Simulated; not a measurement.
# Sn4Ga2Sc10, LDA: a self-consistent calculation at fixed positions

Program: an electronic-structure code (development build), plane waves with its own PAW datasets. The cell is a known structure type with other elements put in, at an estimated volume. It was generated, and needn't be a real material.

## Input

Lengths are in Å, energies in eV and positions fractional. Keys for the starting density, mixing and convergence are left out.

```yaml
crystal:
  lattice:
    - [0.0, 0.0, 5.348962]
    - [5.468815, -5.468815, 2.674481]
    - [5.468815, 5.468815, -2.674481]
  atoms:
    - { symbol: Sn, position: [0.668, 0.5, 0.836] }
    - { symbol: Sn, position: [0.168, 0.164, 0.5] }
    - { symbol: Sn, position: [0.332, 0.5, 0.164] }
    - { symbol: Sn, position: [0.832, 0.836, 0.5] }
    - { symbol: Ga, position: [0.25, 0.0, 0.0] }
    - { symbol: Ga, position: [0.75, 0.0, 0.0] }
    - { symbol: Sc, position: [0.75, 0.5, 0.5] }
    - { symbol: Sc, position: [0.25, 0.5, 0.5] }
    - { symbol: Sc, position: [0.2204, 0.852, 0.2928] }
    - { symbol: Sc, position: [0.0724, 0.7072, 0.852] }
    - { symbol: Sc, position: [0.7796, 0.148, 0.7072] }
    - { symbol: Sc, position: [0.9276, 0.2928, 0.148] }
    - { symbol: Sc, position: [0.2796, 0.2928, 0.852] }
    - { symbol: Sc, position: [0.4276, 0.852, 0.7072] }
    - { symbol: Sc, position: [0.7204, 0.7072, 0.148] }
    - { symbol: Sc, position: [0.5724, 0.148, 0.2928] }
kpoints:
  mp_grid: { grid: [4, 3, 3], shift: [0.0, 0.0, 0.0] }
magnetization:
  spin_polarized: false
scf:
  occupations: { method: fermi_dirac }
  lower_state_search: "off"
hamiltonian:
  pseudopotentials: { kind: paw }
  xc: lda
basis:
  ecutwfc: 420
```

## Result

- Free energy: -51833.4622 eV per cell, -3239.5914 eV per atom (its zero depends on the PAW datasets)
- Energy extrapolated to zero smearing: -51833.1669 eV per cell
- Valence electrons: 192
- k-points at the start of the run: 14
- Spin: not polarised

Electrons near each atom are the smooth valence density's integral over a sphere (radii in Å: Sn 1.40, Ga 1.40, Sc 1.40). The spheres may overlap, only waves up to 11 Å⁻¹ are summed, and the values aren't ionic charges.

| Atom | Electrons |
|---|---|
| Sn 1 | 12.61 |
| Sn 2 | 12.61 |
| Sn 3 | 12.61 |
| Sn 4 | 12.61 |
| Ga 5 | 12.34 |
| Ga 6 | 12.34 |
| Sc 7 | 9.81 |
| Sc 8 | 9.81 |
| Sc 9 | 9.60 |
| Sc 10 | 9.60 |
| Sc 11 | 9.60 |
| Sc 12 | 9.60 |
| Sc 13 | 9.60 |
| Sc 14 | 9.60 |
| Sc 15 | 9.60 |
| Sc 16 | 9.60 |

Long-wave Fourier components of the smooth valence density, as its integral over the cell times exp(-iG·r), in electrons:

| h k l | d, Å | Re | Im |
|---|---|---|---|
| 0 0 1 | 7.734 | 5.37 | 0.00 |
| 0 1 0 | 7.734 | 5.37 | 0.00 |
| 0 1 1 | 5.469 | 5.79 | 0.00 |
| 0 1 -1 | 5.469 | 5.79 | 0.00 |
| 0 0 2 | 3.867 | 11.6 | 0.00 |
| 0 2 0 | 3.867 | 11.6 | 0.00 |
| 1 0 1 | 3.610 | -10.4 | 0.00 |
| 1 0 -2 | 3.610 | 10.4 | 0.00 |
| 1 1 1 | 3.610 | 10.4 | 0.00 |
| 1 1 -2 | 3.610 | -10.4 | 0.00 |
| 1 2 0 | 3.610 | -10.4 | 0.00 |
| 1 2 -1 | 3.610 | 10.4 | 0.00 |
| 1 -1 0 | 3.610 | 10.4 | 0.00 |
| 1 -1 -1 | 3.610 | -10.4 | 0.00 |

This state isn't known to be the ground state.
